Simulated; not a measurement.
# ReBr5K2, a composed functional: a self-consistent calculation at fixed positions

Program: an electronic-structure code (development build), plane waves with its own PAW datasets. The cell is a crystal's, with a point defect. It was generated, and needn't be a real material.

## Input

Lengths are in Å, energies in eV and positions fractional. Keys for the starting density, mixing and convergence are left out.

```yaml
crystal:
  lattice:
    - [-0.021375, 5.075105, 5.079034]
    - [5.074669, -0.130351, 5.18801]
    - [5.04527, 5.154682, -0.100952]
  atoms:
    - { symbol: Re, position: [0.987344, 0.982994, 0.020324] }
    - { symbol: Br, position: [0.760189, 0.202333, 0.2469] }
    - { symbol: Br, position: [0.202968, 0.762575, 0.2713] }
    - { symbol: Br, position: [0.235726, 0.779827, 0.752964] }
    - { symbol: Br, position: [0.761694, 0.234968, 0.803154] }
    - { symbol: Br, position: [0.8102, 0.757746, 0.228625] }
    - { symbol: K, position: [0.272884, 0.215682, 0.25327] }
    - { symbol: K, position: [0.778468, 0.748237, 0.699286] }
kpoints:
  mp_grid: { grid: [3, 3, 3], shift: [0.5, 0.0, 0.0] }
magnetization:
  spin_polarized: false
scf:
  occupations: { method: cold, width: 0.0642 }
  lower_state_search: "off"
hamiltonian:
  pseudopotentials: { kind: paw }
  xc: { exchange: slater, correlation: pbe }
total_charge: 1
basis:
  ecutwfc: 420
```

## Result

- Free energy: -26750.4318 eV per cell, -3343.8040 eV per atom (its zero depends on the PAW datasets)
- Energy extrapolated to zero smearing: -26750.4290 eV per cell
- Valence electrons: 67
- k-points at the start of the run: 14
- Spin: not polarised

Electrons near each atom are the smooth valence density's integral over a sphere (radii in Å: Re 1.40, Br 1.40, K 1.40). The spheres may overlap, only waves up to 11 Å⁻¹ are summed, and the values aren't ionic charges.

| Atom | Electrons |
|---|---|
| Re 1 | 14.28 |
| Br 2 | 6.25 |
| Br 3 | 6.12 |
| Br 4 | 6.09 |
| Br 5 | 6.18 |
| Br 6 | 6.47 |
| K 7 | 7.76 |
| K 8 | 7.79 |

Long-wave Fourier components of the smooth valence density, as its integral over the cell times exp(-iG·r), in electrons:

| h k l | d, Å | Re | Im |
|---|---|---|---|
| 0 1 0 | 6.041 | 18.0 | 7.39 |
| 0 0 1 | 5.995 | 12.0 | -7.85 |
| 1 0 0 | 5.876 | 17.6 | 6.36 |
| 1 1 1 | 5.843 | 19.0 | 6.01 |
| 1 1 0 | 5.181 | 13.7 | 7.03 |
| 1 0 1 | 5.177 | 3.33 | -0.28 |
| 0 1 1 | 5.071 | 3.47 | -6.28 |
| 0 1 -1 | 3.738 | 17.3 | 1.31 |
| 1 -1 0 | 3.640 | 9.94 | -5.08 |
| 1 2 1 | 3.626 | 18.0 | 3.83 |
| 1 0 -1 | 3.622 | 16.6 | 2.89 |
| 1 1 2 | 3.605 | 10.1 | 3.53 |
| 2 1 1 | 3.590 | 18.6 | 3.70 |
| 1 -1 1 | 3.160 | 4.84 | -3.79 |

This state isn't known to be the ground state.
